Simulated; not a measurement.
# Re10Ba6, PBE: a self-consistent calculation at fixed positions

Program: an electronic-structure code (development build), plane waves with its own PAW datasets. The cell is a known structure type with other elements put in, at an estimated volume. It was generated, and needn't be a real material.

## Input

Lengths are in Å, energies in eV and positions fractional. Keys for the starting density, mixing and convergence are left out.

```yaml
crystal:
  lattice:
    - [4.996006, 4.054944, 0.0]
    - [4.996006, -4.054944, 0.0]
    - [0.0, 0.0, -10.194468]
  atoms:
    - { symbol: Re, position: [0.58378, 0.01436, 0.75] }
    - { symbol: Re, position: [0.41622, 0.98564, 0.25] }
    - { symbol: Re, position: [0.01436, 0.58378, 0.25] }
    - { symbol: Re, position: [0.98564, 0.41622, 0.75] }
    - { symbol: Re, position: [0.19504, 0.80496, 0.44602] }
    - { symbol: Re, position: [0.80496, 0.19504, 0.94602] }
    - { symbol: Re, position: [0.80496, 0.19504, 0.55398] }
    - { symbol: Re, position: [0.19504, 0.80496, 0.05398] }
    - { symbol: Re, position: [0.53799, 0.46201, 0.75] }
    - { symbol: Re, position: [0.46201, 0.53799, 0.25] }
    - { symbol: Ba, position: [0.70685, 0.70685, 0.0] }
    - { symbol: Ba, position: [0.29315, 0.29315, 0.5] }
    - { symbol: Ba, position: [0.29315, 0.29315, 0.0] }
    - { symbol: Ba, position: [0.70685, 0.70685, 0.5] }
    - { symbol: Ba, position: [0.1356, 0.8644, 0.75] }
    - { symbol: Ba, position: [0.8644, 0.1356, 0.25] }
kpoints:
  mp_grid: { grid: [3, 3, 2], shift: [0.0, 0.0, 0.0] }
magnetization:
  spin_polarized: false
scf:
  occupations: { method: fermi_dirac, width: 0.0217 }
  lower_state_search: "off"
hamiltonian:
  pseudopotentials: { kind: paw }
  xc: pbe
basis:
  ecutwfc: 420
```

## Result

- Free energy: -144349.9033 eV per cell, -9021.8690 eV per atom (its zero depends on the PAW datasets)
- Energy extrapolated to zero smearing: -144349.8810 eV per cell
- Valence electrons: 210
- k-points at the start of the run: 8
- Spin: not polarised

Electrons near each atom are the smooth valence density's integral over a sphere (radii in Å: Re 1.40, Ba 1.40). The spheres may overlap, only waves up to 11 Å⁻¹ are summed, and the values aren't ionic charges.

| Atom | Electrons |
|---|---|
| Re 1 | 13.33 |
| Re 2 | 13.33 |
| Re 3 | 13.33 |
| Re 4 | 13.33 |
| Re 5 | 13.33 |
| Re 6 | 13.33 |
| Re 7 | 13.33 |
| Re 8 | 13.33 |
| Re 9 | 13.30 |
| Re 10 | 13.30 |
| Ba 11 | 7.51 |
| Ba 12 | 7.51 |
| Ba 13 | 7.51 |
| Ba 14 | 7.51 |
| Ba 15 | 7.53 |
| Ba 16 | 7.53 |

Long-wave Fourier components of the smooth valence density, as its integral over the cell times exp(-iG·r), in electrons:

| h k l | d, Å | Re | Im |
|---|---|---|---|
| 0 1 0 | 6.297 | -2.34 | 0.00 |
| 1 0 0 | 6.297 | -2.34 | 0.00 |
| 0 1 1 | 5.357 | 25.4 | 0.00 |
| 0 1 -1 | 5.357 | -25.4 | 0.00 |
| 1 0 1 | 5.357 | -25.4 | 0.00 |
| 1 0 -1 | 5.357 | 25.4 | 0.00 |
| 0 0 2 | 5.097 | -21.3 | 0.00 |
| 1 1 0 | 4.996 | 23.4 | 0.00 |
| 1 -1 0 | 4.055 | -32.0 | 0.00 |
| 0 1 2 | 3.962 | 16.0 | 0.00 |
| 0 1 -2 | 3.962 | 16.0 | 0.00 |
| 1 0 2 | 3.962 | 16.0 | 0.00 |
| 1 0 -2 | 3.962 | 16.0 | 0.00 |
| 1 -1 1 | 3.768 | -6.50 | 0.00 |

This state isn't known to be the ground state.
